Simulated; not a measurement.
# Na2S2O4, r2SCAN: a self-consistent calculation at fixed positions

Program: an electronic-structure code (development build), plane waves with its own PAW datasets. The cell is a known structure type with other elements put in, at an estimated volume. It was generated, and needn't be a real material.

## Input

Lengths are in Å, energies in eV and positions fractional. Keys for the starting density, mixing and convergence are left out.

```yaml
crystal:
  lattice:
    - [3.963629, 0.0, 0.0]
    - [1.981814, -5.785803, 0.0]
    - [0.0, 0.0, -5.784277]
  atoms:
    - { symbol: Na, position: [0.312, 0.376, 0.75] }
    - { symbol: Na, position: [0.688, 0.624, 0.25] }
    - { symbol: S, position: [0.984, 0.032, 0.75] }
    - { symbol: S, position: [0.016, 0.968, 0.25] }
    - { symbol: O, position: [0.118, 0.764, 0.0] }
    - { symbol: O, position: [0.882, 0.236, 0.5] }
    - { symbol: O, position: [0.882, 0.236, 0.0] }
    - { symbol: O, position: [0.118, 0.764, 0.5] }
kpoints:
  mp_grid: { grid: [5, 3, 3], shift: [0.0, 0.0, 0.0] }
magnetization:
  spin_polarized: false
scf:
  occupations: { method: methfessel_paxton, width: 0.0116 }
  lower_state_search: "off"
hamiltonian:
  pseudopotentials: { kind: paw }
  xc: r2scan
basis:
  ecutwfc: 500
```

## Result

- Free energy: -7057.9925 eV per cell, -882.2491 eV per atom (its zero depends on the PAW datasets)
- Energy extrapolated to zero smearing: -7057.9925 eV per cell
- Valence electrons: 54
- k-points at the start of the run: 16
- Spin: not polarised

Electrons near each atom are the smooth valence density's integral over a sphere (radii in Å: Na 1.40, S 1.32, O 0.95). The spheres may overlap, only waves up to 11 Å⁻¹ are summed, and the values aren't ionic charges.

| Atom | Electrons |
|---|---|
| Na 1 | 8.22 |
| Na 2 | 8.22 |
| S 3 | 5.40 |
| S 4 | 5.40 |
| O 5 | 5.56 |
| O 6 | 5.56 |
| O 7 | 5.56 |
| O 8 | 5.56 |

Long-wave Fourier components of the smooth valence density, as the integral over the cell of the density times exp(-iG·r), in electrons:

| h k l | d, Å | Re | Im |
|---|---|---|---|
| 0 1 0 | 5.786 | -0.38 | 0.00 |
| 0 1 1 | 4.091 | 11.8 | 0.00 |
| 0 1 -1 | 4.091 | -11.8 | 0.00 |
| 1 0 0 | 3.750 | 15.6 | 0.00 |
| 1 1 0 | 3.750 | 15.6 | 0.00 |
| 1 0 1 | 3.146 | 12.0 | 0.00 |
| 1 0 -1 | 3.146 | -12.0 | 0.00 |
| 1 1 1 | 3.146 | -12.0 | 0.00 |
| 1 1 -1 | 3.146 | 12.0 | 0.00 |
| 0 2 0 | 2.893 | -12.7 | 0.00 |
| 0 0 2 | 2.892 | -0.36 | 0.00 |
| 1 2 0 | 2.764 | 5.42 | 0.00 |
| 1 -1 0 | 2.764 | 5.42 | 0.00 |
| 0 2 1 | 2.587 | -11.2 | 0.00 |

This state isn't known to be the ground state.
